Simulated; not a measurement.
# Pt2Sn4, a composed functional: a self-consistent calculation at fixed positions

Program: an electronic-structure code (development build), plane waves with its own PAW datasets. The cell is a known structure type with other elements put in, at an estimated volume, with no exact symmetry. It was generated, and needn't be a real material.

## Input

Lengths are in Å, energies in eV and positions fractional. Keys for the starting density, mixing and convergence are left out.

```yaml
crystal:
  lattice:
    - [-6.58598945, 3.25499514, 3.25665034]
    - [3.31664663, 0.03379072, 3.27016343]
    - [3.32861834, 3.30442435, 0.02181901]
  atoms:
    - { symbol: Pt, position: [0.990592, 0.026526, 0.016448] }
    - { symbol: Pt, position: [0.496338, 0.50045, 0.496563] }
    - { symbol: Sn, position: [0.117377, 0.396543, 0.352894] }
    - { symbol: Sn, position: [0.618255, 0.891517, 0.866649] }
    - { symbol: Sn, position: [0.366764, 0.166422, 0.082427] }
    - { symbol: Sn, position: [0.873336, 0.624472, 0.642644] }
kpoints:
  mp_grid: { grid: [3, 5, 5], shift: [0.0, 0.5, 0.5] }
magnetization:
  spin_polarized: false
scf:
  occupations: { method: gaussian, width: 0.0165 }
  lower_state_search: "off"
hamiltonian:
  pseudopotentials: { kind: paw }
  xc: { exchange: { b88: 0.79, rpbe: 0.21 }, correlation: pbesol }
basis:
  ecutwfc: 420
```

## Result

- Free energy: -49354.3813 eV per cell, -8225.7302 eV per atom (its zero depends on the PAW datasets)
- Energy extrapolated to zero smearing: -49354.3810 eV per cell
- Valence electrons: 92
- k-points at the start of the run: 38
- Spin: not polarised

Electrons near each atom are the smooth valence density's integral over a sphere (radii in Å: Pt 1.40, Sn 1.40). The spheres may overlap, only waves up to 11 Å⁻¹ are summed, and the values aren't ionic charges.

| Atom | Electrons |
|---|---|
| Pt 1 | 17.07 |
| Pt 2 | 17.04 |
| Sn 3 | 12.25 |
| Sn 4 | 12.24 |
| Sn 5 | 12.24 |
| Sn 6 | 12.26 |

Long-wave Fourier components of the smooth valence density, as its integral over the cell times exp(-iG·r), in electrons:

| h k l | d, Å | Re | Im |
|---|---|---|---|
| 1 0 0 | 7.559 | 0.40 | 0.29 |
| 1 -1 -1 | 4.004 | -1.56 | 4.07 |
| 0 0 1 | 3.963 | 2.99 | 0.62 |
| 0 1 0 | 3.933 | -2.42 | -3.52 |
| 0 1 1 | 3.825 | 25.3 | -3.23 |
| 1 0 -1 | 3.791 | 26.0 | 2.41 |
| 2 0 0 | 3.780 | 26.5 | 2.16 |
| 1 -1 0 | 3.773 | 25.6 | 3.45 |
| 2 -1 -1 | 3.308 | -12.2 | 0.81 |
| 1 0 1 | 3.283 | -10.8 | -4.31 |
| 1 1 0 | 3.261 | -11.3 | 1.95 |
| 1 1 1 | 3.024 | -1.51 | -3.34 |
| 2 0 -1 | 3.008 | 1.91 | 3.36 |
| 2 -1 0 | 3.003 | -2.30 | 0.44 |

This state isn't known to be the ground state.
